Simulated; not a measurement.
# Zr2Cl2O4H4, PBE: a self-consistent calculation at fixed positions

Program: an electronic-structure code (development build), plane waves with its own PAW datasets. The cell is a known structure type with other elements put in, then strained and with its atoms displaced. It was generated, and needn't be a real material.

## Input

Lengths are in Å, energies in eV and positions fractional. Keys for the starting density, mixing and convergence are left out.

```yaml
crystal:
  lattice:
    - [6.035866, -0.004628, -0.015502]
    - [-0.00279, 3.606048, -0.006895]
    - [-2.280159, -0.009876, 6.070153]
  atoms:
    - { symbol: Zr, position: [0.304547, 0.251815, 0.12472] }
    - { symbol: Zr, position: [0.702555, 0.743901, 0.882914] }
    - { symbol: Cl, position: [0.243991, 0.766004, 0.447185] }
    - { symbol: Cl, position: [0.754641, 0.269317, 0.561998] }
    - { symbol: O, position: [0.10457, 0.756598, 0.909136] }
    - { symbol: O, position: [0.888891, 0.277183, 0.084814] }
    - { symbol: H, position: [0.128373, 0.735476, 0.776021] }
    - { symbol: H, position: [0.878338, 0.259329, 0.229659] }
    - { symbol: O, position: [0.552762, 0.767336, 0.171714] }
    - { symbol: O, position: [0.430048, 0.260871, 0.833382] }
    - { symbol: H, position: [0.687051, 0.738927, 0.3001] }
    - { symbol: H, position: [0.31197, 0.239929, 0.70277] }
kpoints:
  mp_grid: { grid: [3, 5, 3], shift: [0.0, 0.0, 0.5] }
magnetization:
  spin_polarized: false
scf:
  occupations: { method: fermi_dirac }
  lower_state_search: "off"
hamiltonian:
  pseudopotentials: { kind: paw }
  xc: pbe
basis:
  ecutwfc: 420
```

## Result

- Free energy: -12868.5258 eV per cell, -1072.3772 eV per atom (its zero depends on the PAW datasets)
- Energy extrapolated to zero smearing: -12868.4341 eV per cell
- Valence electrons: 66
- k-points at the start of the run: 23
- Spin: not polarised

Electrons near each atom are the smooth valence density's integral over a sphere (radii in Å: Zr 1.40, Cl 1.28, O 0.95, H 0.66). The spheres may overlap, only waves up to 11 Å⁻¹ are summed, and the values aren't ionic charges.

| Atom | Electrons |
|---|---|
| Zr 1 | 9.90 |
| Zr 2 | 9.90 |
| Cl 3 | 6.25 |
| Cl 4 | 6.25 |
| O 5 | 5.91 |
| O 6 | 5.88 |
| H 7 | 1.17 |
| H 8 | 1.06 |
| O 9 | 5.92 |
| O 10 | 5.95 |
| H 11 | 1.13 |
| H 12 | 1.26 |

Long-wave Fourier components of the smooth valence density, as its integral over the cell times exp(-iG·r), in electrons:

| h k l | d, Å | Re | Im |
|---|---|---|---|
| 0 0 1 | 6.064 | 17.7 | 0.10 |
| 1 0 0 | 5.645 | -6.63 | -0.28 |
| 1 0 -1 | 5.137 | 4.36 | -0.48 |
| 0 1 0 | 3.606 | -0.98 | 0.07 |
| 1 0 1 | 3.552 | -4.75 | 0.93 |
| 1 0 -2 | 3.182 | 6.32 | 0.18 |
| 0 1 -1 | 3.105 | 1.93 | 0.53 |
| 0 1 1 | 3.094 | -3.13 | -0.63 |
| 1 -1 0 | 3.043 | 1.58 | -1.62 |
| 1 1 0 | 3.035 | -2.74 | -1.05 |
| 0 0 2 | 3.032 | 3.51 | 0.03 |
| 2 0 -1 | 2.997 | 0.40 | 1.54 |
| 1 1 -1 | 2.953 | -2.12 | -0.53 |
| 1 -1 -1 | 2.950 | 1.25 | -1.00 |

This state isn't known to be the ground state.
